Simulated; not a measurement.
# Cu6S6, PBE: a self-consistent calculation at fixed positions

Program: an electronic-structure code (development build), plane waves with its own PAW datasets. The cell is a known structure type with other elements put in, at an estimated volume. It was generated, and needn't be a real material.

## Input

Lengths are in Å, energies in eV and positions fractional. Keys for the starting density, mixing and convergence are left out.

```yaml
crystal:
  lattice:
    - [3.4851, 0.0, 0.0]
    - [-1.74255, 3.018185, 0.0]
    - [0.0, 0.0, 10.803715]
  atoms:
    - { symbol: Cu, position: [0.3333, 0.6667, 0.97] }
    - { symbol: Cu, position: [0.6666, 0.3333, 0.47] }
    - { symbol: Cu, position: [0.3333, 0.6667, 0.53] }
    - { symbol: Cu, position: [0.6667, 0.3334, 0.03] }
    - { symbol: S, position: [0.3333, 0.6667, 0.25] }
    - { symbol: S, position: [0.6666, 0.3333, 0.75] }
    - { symbol: S, position: [0.0, 0.0, 0.113] }
    - { symbol: S, position: [0.0, 0.0, 0.613] }
    - { symbol: S, position: [0.0, 0.0, 0.387] }
    - { symbol: S, position: [0.0, 0.0, 0.887] }
    - { symbol: Cu, position: [0.3333, 0.6667, 0.75] }
    - { symbol: Cu, position: [0.6666, 0.3333, 0.25] }
kpoints:
  mp_grid: { grid: [6, 6, 2], shift: [0.0, 0.0, 0.0] }
magnetization:
  spin_polarized: false
scf:
  occupations: { method: gaussian, width: 0.081 }
  lower_state_search: "off"
hamiltonian:
  pseudopotentials: { kind: paw }
  xc: pbe
basis:
  ecutwfc: 420
```

## Result

- Free energy: -45142.6348 eV per cell, -3761.8862 eV per atom (its zero depends on the PAW datasets)
- Energy extrapolated to zero smearing: -45142.6290 eV per cell
- Valence electrons: 150
- k-points at the start of the run: 40
- Spin: not polarised

Electrons near each atom are the smooth valence density's integral over a sphere (radii in Å: Cu 1.40, S 1.32). The spheres may overlap, only waves up to 11 Å⁻¹ are summed, and the values aren't ionic charges.

| Atom | Electrons |
|---|---|
| Cu 1 | 20.14 |
| Cu 2 | 20.14 |
| Cu 3 | 20.14 |
| Cu 4 | 20.14 |
| S 5 | 6.47 |
| S 6 | 6.47 |
| S 7 | 6.06 |
| S 8 | 6.06 |
| S 9 | 6.06 |
| S 10 | 6.06 |
| Cu 11 | 20.31 |
| Cu 12 | 20.31 |

Long-wave Fourier components of the smooth valence density, as its integral over the cell times exp(-iG·r), in electrons:

| h k l | d, Å | Re | Im |
|---|---|---|---|
| 0 0 2 | 5.402 | 23.2 | 0.00 |
| 1 0 0 | 3.018 | -36.0 | -0.01 |
| 1 -1 0 | 3.018 | -36.0 | -0.01 |
| 0 1 0 | 3.018 | -36.0 | 0.00 |
| 1 0 1 | 2.907 | 29.8 | 0.01 |
| 1 0 -1 | 2.907 | -29.8 | 0.00 |
| 1 -1 1 | 2.907 | -29.8 | -0.01 |
| 1 -1 -1 | 2.907 | 29.8 | 0.01 |
| 0 1 1 | 2.907 | -29.8 | 0.01 |
| 0 1 -1 | 2.907 | 29.8 | 0.00 |
| 0 0 4 | 2.701 | 64.1 | 0.00 |
| 1 0 2 | 2.635 | -8.44 | 0.00 |
| 1 0 -2 | 2.635 | -8.44 | 0.00 |
| 1 -1 2 | 2.635 | -8.45 | 0.00 |

This state isn't known to be the ground state.
